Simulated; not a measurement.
# K2PtS2, PBE: a self-consistent calculation at fixed positions

Program: an electronic-structure code (development build), plane waves with its own PAW datasets. The cell is strained, with displaced atoms. It was generated, and needn't be a real material.

## Input

Lengths are in Å, energies in eV and positions fractional. Keys for the starting density, mixing and convergence are left out.

```yaml
crystal:
  lattice:
    - [-0.000345, -0.001105, 3.54378]
    - [4.623339, -3.493635, 1.77253]
    - [4.625386, 3.495887, -1.77343]
  atoms:
    - { symbol: K, position: [0.519527, 0.689218, 0.684497] }
    - { symbol: K, position: [0.484534, 0.305613, 0.290152] }
    - { symbol: Pt, position: [0.000144, 0.008237, 0.99752] }
    - { symbol: S, position: [0.730253, 0.787755, 0.223618] }
    - { symbol: S, position: [0.255071, 0.244527, 0.771408] }
kpoints:
  mp_grid: { grid: [6, 3, 3], shift: [0.0, 0.0, 0.0] }
magnetization:
  spin_polarized: false
scf:
  occupations: { method: fermi_dirac }
  lower_state_search: "off"
hamiltonian:
  pseudopotentials: { kind: paw }
  xc: pbe
basis:
  ecutwfc: 420
```

## Result

- Free energy: -17407.2637 eV per cell, -3481.4527 eV per atom (its zero depends on the PAW datasets)
- Energy extrapolated to zero smearing: -17407.2635 eV per cell
- Valence electrons: 48
- k-points at the start of the run: 28
- Spin: not polarised

Electrons near each atom are the smooth valence density's integral over a sphere (radii in Å: K 1.40, Pt 1.40, S 1.32). The spheres may overlap, only waves up to 11 Å⁻¹ are summed, and the values aren't ionic charges.

| Atom | Electrons |
|---|---|
| K 1 | 7.88 |
| K 2 | 7.88 |
| Pt 3 | 17.15 |
| S 4 | 5.48 |
| S 5 | 5.44 |

Long-wave Fourier components of the smooth valence density, as the integral over the cell of the density times exp(-iG·r), in electrons:

| h k l | d, Å | Re | Im |
|---|---|---|---|
| 0 0 1 | 5.577 | 12.1 | -0.11 |
| 0 1 0 | 5.574 | 11.5 | -1.02 |
| 0 1 1 | 4.624 | 12.6 | -2.26 |
| 0 1 -1 | 3.494 | 17.3 | -0.80 |
| 1 0 -1 | 3.309 | 10.2 | -0.83 |
| 1 1 0 | 3.309 | 8.31 | -0.26 |
| 1 1 -1 | 3.161 | -0.24 | 0.11 |
| 1 0 0 | 3.160 | 0.55 | 0.10 |
| 0 1 2 | 2.821 | 18.8 | 1.14 |
| 0 2 1 | 2.820 | 18.8 | -0.07 |
| 0 0 2 | 2.788 | -1.61 | -1.00 |
| 0 2 0 | 2.787 | -1.29 | -0.37 |
| 1 0 -2 | 2.610 | 14.8 | -1.38 |
| 1 2 0 | 2.609 | 15.8 | -0.73 |

This state isn't known to be the ground state.
